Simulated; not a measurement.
# Ce2H2Ge2Co2, PBE: a self-consistent calculation at fixed positions

Program: an electronic-structure code (development build), plane waves with its own PAW datasets. The cell matches entry 1533358 of the Crystallography Open Database, at 0.972 times its volume per atom.

## Input

Lengths are in Å, energies in eV and positions fractional. Keys for the starting density, mixing and convergence are left out.

```yaml
crystal:
  lattice:
    - [4.002043, 0.0, 0.0]
    - [0.0, 4.002043, 0.0]
    - [0.0, 0.0, 7.662327]
  atoms:
    - { symbol: Ce, position: [0.25, 0.25, 0.6709] }
    - { symbol: Ce, position: [0.75, 0.75, 0.3291] }
    - { symbol: H, position: [0.25, 0.75, 0.5] }
    - { symbol: H, position: [0.75, 0.25, 0.5] }
    - { symbol: Ge, position: [0.25, 0.25, 0.1643] }
    - { symbol: Ge, position: [0.75, 0.75, 0.8357] }
    - { symbol: Co, position: [0.75, 0.25, 0.0] }
    - { symbol: Co, position: [0.25, 0.75, 0.0] }
kpoints:
  mp_grid: { grid: [5, 5, 3], shift: [0.0, 0.0, 0.5] }
magnetization:
  spin_polarized: false
scf:
  occupations: { method: fermi_dirac }
  lower_state_search: "off"
hamiltonian:
  pseudopotentials: { kind: paw }
  xc: pbe
basis:
  ecutwfc: 420
```

## Result

- Free energy: -32030.2067 eV per cell, -4003.7758 eV per atom (its zero depends on the PAW datasets)
- Energy extrapolated to zero smearing: -32030.0032 eV per cell
- Valence electrons: 88
- k-points at the start of the run: 12
- Spin: not polarised

Electrons near each atom are the smooth valence density's integral over a sphere (radii in Å: Ce 1.40, H 0.66, Ge 1.40, Co 1.39). The spheres may overlap, only waves up to 11 Å⁻¹ are summed, and the values aren't ionic charges.

| Atom | Electrons |
|---|---|
| Ce 1 | 9.31 |
| Ce 2 | 9.31 |
| H 3 | 0.67 |
| H 4 | 0.67 |
| Ge 5 | 13.26 |
| Ge 6 | 13.26 |
| Co 7 | 16.84 |
| Co 8 | 16.84 |

Long-wave Fourier components of the smooth valence density, as its integral over the cell times exp(-iG·r), in electrons:

| h k l | d, Å | Re | Im |
|---|---|---|---|
| 0 0 1 | 7.662 | 34.2 | 0.00 |
| 0 0 2 | 3.831 | 12.2 | 0.00 |
| 0 1 1 | 3.547 | -7.89 | 0.00 |
| 0 1 -1 | 3.547 | 7.89 | 0.00 |
| 1 0 1 | 3.547 | -7.89 | 0.00 |
| 1 0 -1 | 3.547 | 7.89 | 0.00 |
| 1 1 0 | 2.830 | -0.97 | 0.00 |
| 1 -1 0 | 2.830 | 0.97 | 0.00 |
| 0 1 2 | 2.768 | -22.7 | 0.00 |
| 0 1 -2 | 2.768 | 22.7 | 0.00 |
| 1 0 2 | 2.768 | -22.7 | 0.00 |
| 1 0 -2 | 2.768 | 22.7 | 0.00 |
| 1 1 1 | 2.655 | 16.5 | 0.00 |
| 1 1 -1 | 2.655 | 16.5 | 0.00 |

This state isn't known to be the ground state.
